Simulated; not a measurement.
# Cd2Te4O10, PBE: a self-consistent calculation at fixed positions

Program: an electronic-structure code (development build), plane waves with its own PAW datasets. The cell is a known structure type with other elements put in, then strained and with its atoms displaced. It was generated, and needn't be a real material.

## Input

Lengths are in Å, energies in eV and positions fractional. Keys for the starting density, mixing and convergence are left out.

```yaml
crystal:
  lattice:
    - [4.232959, 5.961471, -0.001399]
    - [4.230132, -5.959467, 0.003014]
    - [3.113971, 0.002783, -5.53107]
  atoms:
    - { symbol: Cd, position: [0.587169, 0.412698, 0.752471] }
    - { symbol: Cd, position: [0.415085, 0.589811, 0.249094] }
    - { symbol: Te, position: [0.282176, 0.001652, 0.381718] }
    - { symbol: Te, position: [0.993368, 0.709736, 0.117777] }
    - { symbol: Te, position: [0.71908, 0.998213, 0.623862] }
    - { symbol: Te, position: [0.00961, 0.287076, 0.872526] }
    - { symbol: O, position: [0.479011, 0.91856, 0.282265] }
    - { symbol: O, position: [0.073583, 0.521329, 0.22817] }
    - { symbol: O, position: [0.524212, 0.076361, 0.720905] }
    - { symbol: O, position: [0.921674, 0.47349, 0.76755] }
    - { symbol: O, position: [0.408008, 0.275623, 0.181552] }
    - { symbol: O, position: [0.718699, 0.594056, 0.321334] }
    - { symbol: O, position: [0.596659, 0.722802, 0.814614] }
    - { symbol: O, position: [0.274618, 0.409312, 0.675504] }
    - { symbol: O, position: [0.09092, 0.918435, 0.251744] }
    - { symbol: O, position: [0.917461, 0.088908, 0.752308] }
kpoints:
  mp_grid: { grid: [3, 3, 3], shift: [0.5, 0.0, 0.5] }
magnetization:
  spin_polarized: false
scf:
  occupations: { method: fermi_dirac }
  lower_state_search: "off"
hamiltonian:
  pseudopotentials: { kind: paw }
  xc: pbe
basis:
  ecutwfc: 420
```

## Result

- Free energy: -50091.6639 eV per cell, -3130.7290 eV per atom (its zero depends on the PAW datasets)
- Energy extrapolated to zero smearing: -50091.6639 eV per cell
- Valence electrons: 164
- k-points at the start of the run: 14
- Spin: not polarised

Electrons near each atom are the smooth valence density's integral over a sphere (radii in Å: Cd 1.40, Te 1.40, O 0.95). The spheres may overlap, only waves up to 11 Å⁻¹ are summed, and the values aren't ionic charges.

| Atom | Electrons |
|---|---|
| Cd 1 | 18.46 |
| Cd 2 | 18.47 |
| Te 3 | 15.35 |
| Te 4 | 15.21 |
| Te 5 | 15.40 |
| Te 6 | 15.59 |
| O 7 | 5.77 |
| O 8 | 5.81 |
| O 9 | 5.81 |
| O 10 | 5.80 |
| O 11 | 5.78 |
| O 12 | 5.76 |
| O 13 | 5.78 |
| O 14 | 5.84 |
| O 15 | 5.84 |
| O 16 | 5.90 |

Long-wave Fourier components of the smooth valence density, as its integral over the cell times exp(-iG·r), in electrons:

| h k l | d, Å | Re | Im |
|---|---|---|---|
| 1 0 0 | 6.272 | -11.8 | 0.09 |
| 0 1 0 | 6.272 | -12.6 | 0.01 |
| 1 -1 0 | 5.960 | 5.56 | 0.51 |
| 0 0 1 | 5.532 | -0.99 | 0.92 |
| 1 0 1 | 5.420 | -20.0 | 1.39 |
| 0 1 1 | 5.417 | 19.9 | 0.19 |
| 1 1 1 | 4.148 | -1.06 | 0.67 |
| 1 -1 1 | 4.056 | -18.0 | -0.47 |
| 1 -1 -1 | 4.053 | 19.0 | -0.55 |
| 1 1 0 | 3.688 | 5.33 | -1.26 |
| 2 -1 0 | 3.498 | -21.6 | 0.45 |
| 1 -2 0 | 3.498 | -20.9 | 0.13 |
| 0 1 -1 | 3.490 | -54.8 | -0.02 |
| 1 0 -1 | 3.489 | 53.2 | -0.57 |

This state isn't known to be the ground state.
